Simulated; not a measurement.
# Ge2V2O6, LDA: a self-consistent calculation at fixed positions

Program: an electronic-structure code (development build), plane waves with its own PAW datasets. The cell is a known structure type with other elements put in, at an estimated volume. It was generated, and needn't be a real material.

## Input

Lengths are in Å, energies in eV and positions fractional. Keys for the starting density, mixing and convergence are left out.

```yaml
crystal:
  lattice:
    - [3.62026474, 0.0, 0.0]
    - [0.0, 3.62026474, 0.0]
    - [0.0, 0.0, 7.24052947]
  atoms:
    - { symbol: Ge, position: [0.0, 0.0, 0.0] }
    - { symbol: Ge, position: [0.0, 0.0, 0.5] }
    - { symbol: V, position: [0.5, 0.5, 0.25] }
    - { symbol: V, position: [0.5, 0.5, 0.75] }
    - { symbol: O, position: [0.0, 0.5, 0.25] }
    - { symbol: O, position: [0.0, 0.5, 0.75] }
    - { symbol: O, position: [0.5, 0.0, 0.25] }
    - { symbol: O, position: [0.5, 0.0, 0.75] }
    - { symbol: O, position: [0.5, 0.5, 0.0] }
    - { symbol: O, position: [0.5, 0.5, 0.5] }
kpoints:
  mp_grid: { grid: [5, 5, 3], shift: [0.5, 0.5, 0.5] }
magnetization:
  spin_polarized: true
  magnetic_field: -51.97
scf:
  occupations: { method: fermi_dirac }
hamiltonian:
  pseudopotentials: { kind: paw }
  xc: lda
basis:
  ecutwfc: 420
```

## Result

- Free energy: -17485.4563 eV per cell, -1748.5456 eV per atom (its zero depends on the PAW datasets)
- Energy extrapolated to zero smearing: -17485.4179 eV per cell
- Valence electrons: 90
- k-points at the start of the run: 12
- Spin: collinear, with every site's spin moment under 0.01 μB

Electrons near each atom are the smooth valence density's integral over a sphere (radii in Å: Ge 1.40, V 1.40, O 0.95). The spheres may overlap, only waves up to 11 Å⁻¹ are summed, and the values aren't ionic charges.

| Atom | Electrons |
|---|---|
| Ge 1 | 12.35 |
| Ge 2 | 12.35 |
| V 3 | 15.10 |
| V 4 | 15.10 |
| O 5 | 5.80 |
| O 6 | 5.80 |
| O 7 | 5.80 |
| O 8 | 5.80 |
| O 9 | 5.80 |
| O 10 | 5.80 |

Long-wave Fourier components of the smooth valence density, as its integral over the cell times exp(-iG·r), in electrons:

| h k l | d, Å | Re | Im |
|---|---|---|---|
| 0 1 0 | 3.620 | -7.48 | 0.00 |
| 1 0 0 | 3.620 | -7.48 | 0.00 |
| 0 0 2 | 3.620 | -7.49 | 0.00 |
| 1 1 0 | 2.560 | 24.0 | 0.00 |
| 1 -1 0 | 2.560 | 24.0 | 0.00 |
| 0 1 2 | 2.560 | 24.0 | 0.00 |
| 0 1 -2 | 2.560 | 24.0 | 0.00 |
| 1 0 2 | 2.560 | 24.0 | 0.00 |
| 1 0 -2 | 2.560 | 24.0 | 0.00 |
| 1 1 2 | 2.090 | 22.5 | 0.00 |
| 1 1 -2 | 2.090 | 22.5 | 0.00 |
| 1 -1 2 | 2.090 | 22.5 | 0.00 |
| 1 -1 -2 | 2.090 | 22.5 | 0.00 |
| 0 2 0 | 1.810 | 39.0 | 0.00 |

This state isn't known to be the ground state.
